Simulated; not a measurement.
# H2Br2, PBE: a self-consistent calculation at fixed positions

Program: an electronic-structure code (development build), plane waves with its own PAW datasets. The cell matches entry 1538548 of the Crystallography Open Database, at 1.043 times its volume per atom.

## Input

Lengths are in Å, energies in eV and positions fractional. Keys for the starting density, mixing and convergence are left out.

```yaml
crystal:
  lattice:
    - [-2.758572, 0.0, 3.103393]
    - [0.0, -5.693611, 0.0]
    - [2.758572, 0.0, 3.103393]
  atoms:
    - { symbol: H, position: [0.925, 0.821, 0.075] }
    - { symbol: H, position: [0.075, 0.321, 0.925] }
    - { symbol: Br, position: [0.75, 0.0, 0.25] }
    - { symbol: Br, position: [0.25, 0.5, 0.75] }
kpoints:
  mp_grid: { grid: [5, 3, 5], shift: [0.0, 0.5, 0.0] }
magnetization:
  spin_polarized: false
scf:
  occupations: { method: fermi_dirac }
  lower_state_search: "off"
hamiltonian:
  pseudopotentials: { kind: paw }
  xc: pbe
basis:
  ecutwfc: 420
```

## Result

- Free energy: -5599.0192 eV per cell, -1399.7548 eV per atom (its zero depends on the PAW datasets)
- Energy extrapolated to zero smearing: -5599.0192 eV per cell
- Valence electrons: 16
- k-points at the start of the run: 18
- Spin: not polarised

Electrons near each atom are the smooth valence density's integral over a sphere (radii in Å: H 0.66, Br 1.40). The spheres may overlap, only waves up to 11 Å⁻¹ are summed, and the values aren't ionic charges.

| Atom | Electrons |
|---|---|
| H 1 | 0.72 |
| H 2 | 0.72 |
| Br 3 | 6.22 |
| Br 4 | 6.22 |

Long-wave Fourier components of the smooth valence density, as its integral over the cell times exp(-iG·r), in electrons:

| h k l | d, Å | Re | Im |
|---|---|---|---|
| 0 0 1 | 4.124 | 1.29 | 0.00 |
| 1 0 0 | 4.124 | 1.29 | 0.00 |
| 0 1 1 | 3.340 | 0.56 | -7.05 |
| 0 1 -1 | 3.340 | -0.56 | 7.05 |
| 1 1 0 | 3.340 | -0.56 | 7.05 |
| 1 -1 0 | 3.340 | 0.56 | 7.05 |
| 1 0 1 | 3.103 | 6.99 | 0.00 |
| 0 2 0 | 2.847 | 4.59 | 0.96 |
| 1 0 -1 | 2.759 | -4.27 | 0.00 |
| 1 1 -1 | 2.482 | -0.53 | 0.43 |
| 1 -1 -1 | 2.482 | 0.53 | 0.43 |
| 0 2 1 | 2.343 | -0.48 | 0.49 |
| 0 2 -1 | 2.343 | -0.48 | 0.49 |
| 1 2 0 | 2.343 | -0.48 | 0.49 |

This state isn't known to be the ground state.
